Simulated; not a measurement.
# Pd2Cs2O2, LDA: a self-consistent calculation at fixed positions

Program: an electronic-structure code (development build), plane waves with its own PAW datasets. The cell is a known structure type with other elements put in, at an estimated volume. It was generated, and needn't be a real material.

## Input

Lengths are in Å, energies in eV and positions fractional. Keys for the starting density, mixing and convergence are left out.

```yaml
crystal:
  lattice:
    - [4.167572, 0.0, 0.0]
    - [0.0, 4.167572, 0.0]
    - [0.0, 0.0, 6.989602]
  atoms:
    - { symbol: Pd, position: [0.25, 0.25, 0.6299], spin: 1, spin_axis: [1.0, 0.0, 0.0] }
    - { symbol: Pd, position: [0.75, 0.75, 0.3701], spin: 1, spin_axis: [-0.5, 0.86602, 0.0] }
    - { symbol: Cs, position: [0.25, 0.25, 0.17482] }
    - { symbol: Cs, position: [0.75, 0.75, 0.82518] }
    - { symbol: O, position: [0.25, 0.75, 0.0] }
    - { symbol: O, position: [0.75, 0.25, 0.0] }
kpoints:
  mp_grid: { grid: [4, 4, 3], shift: [0.0, 0.0, 0.5] }
magnetization:
  noncollinear: true
  spin_orbit: false
scf:
  occupations: { method: fermi_dirac }
hamiltonian:
  pseudopotentials: { kind: paw }
  xc: lda
basis:
  ecutwfc: 420
```

## Result

- Free energy: -25800.0354 eV per cell, -4300.0059 eV per atom (its zero depends on the PAW datasets)
- Energy extrapolated to zero smearing: -25799.9288 eV per cell
- Valence electrons: 66
- k-points at the start of the run: 12
- Spin: spinor wavefunctions
- Total spin moment of the cell: about (0.9, 1.6, 0.0) μB

Electrons near each atom are the smooth valence density's integral over a sphere (radii in Å: Pd 1.40, Cs 1.40, O 0.95). The spheres may overlap, only waves up to 11 Å⁻¹ are summed, and the values aren't ionic charges. The spin moments are the program's own, under a smooth weight round each atom that overlaps its neighbours', so an atom can show some of a neighbour's spin and they needn't add up to the total.

| Atom | Electrons | Spin moment (x, y, z), μB |
|---|---|---|
| Pd 1 | 16.91 | 0.10, 0.18, 0.00 |
| Pd 2 | 16.91 | 0.11, 0.18, 0.00 |
| Cs 3 | 6.79 | 0.05, 0.09, 0.00 |
| Cs 4 | 6.79 | 0.05, 0.09, 0.00 |
| O 5 | 5.50 | 0.26, 0.46, 0.00 |
| O 6 | 5.50 | 0.26, 0.46, 0.00 |

Long-wave Fourier components of the smooth valence density, as its integral over the cell times exp(-iG·r), in electrons:

| h k l | d, Å | Re | Im |
|---|---|---|---|
| 0 0 1 | 6.990 | -4.56 | 0.00 |
| 0 1 1 | 3.580 | 11.9 | 0.00 |
| 0 1 -1 | 3.580 | -11.9 | 0.00 |
| 1 0 1 | 3.580 | 11.9 | 0.00 |
| 1 0 -1 | 3.580 | -11.9 | 0.00 |
| 0 0 2 | 3.495 | 3.55 | 0.00 |
| 1 1 0 | 2.947 | -19.8 | 0.00 |
| 1 -1 0 | 2.947 | 19.8 | 0.00 |
| 1 1 1 | 2.715 | 20.9 | 0.00 |
| 1 1 -1 | 2.715 | 20.9 | 0.00 |
| 1 -1 1 | 2.715 | -20.9 | 0.00 |
| 1 -1 -1 | 2.715 | -20.9 | 0.00 |
| 0 1 2 | 2.678 | -24.7 | 0.00 |
| 0 1 -2 | 2.678 | 24.7 | 0.00 |

This state isn't known to be the ground state.
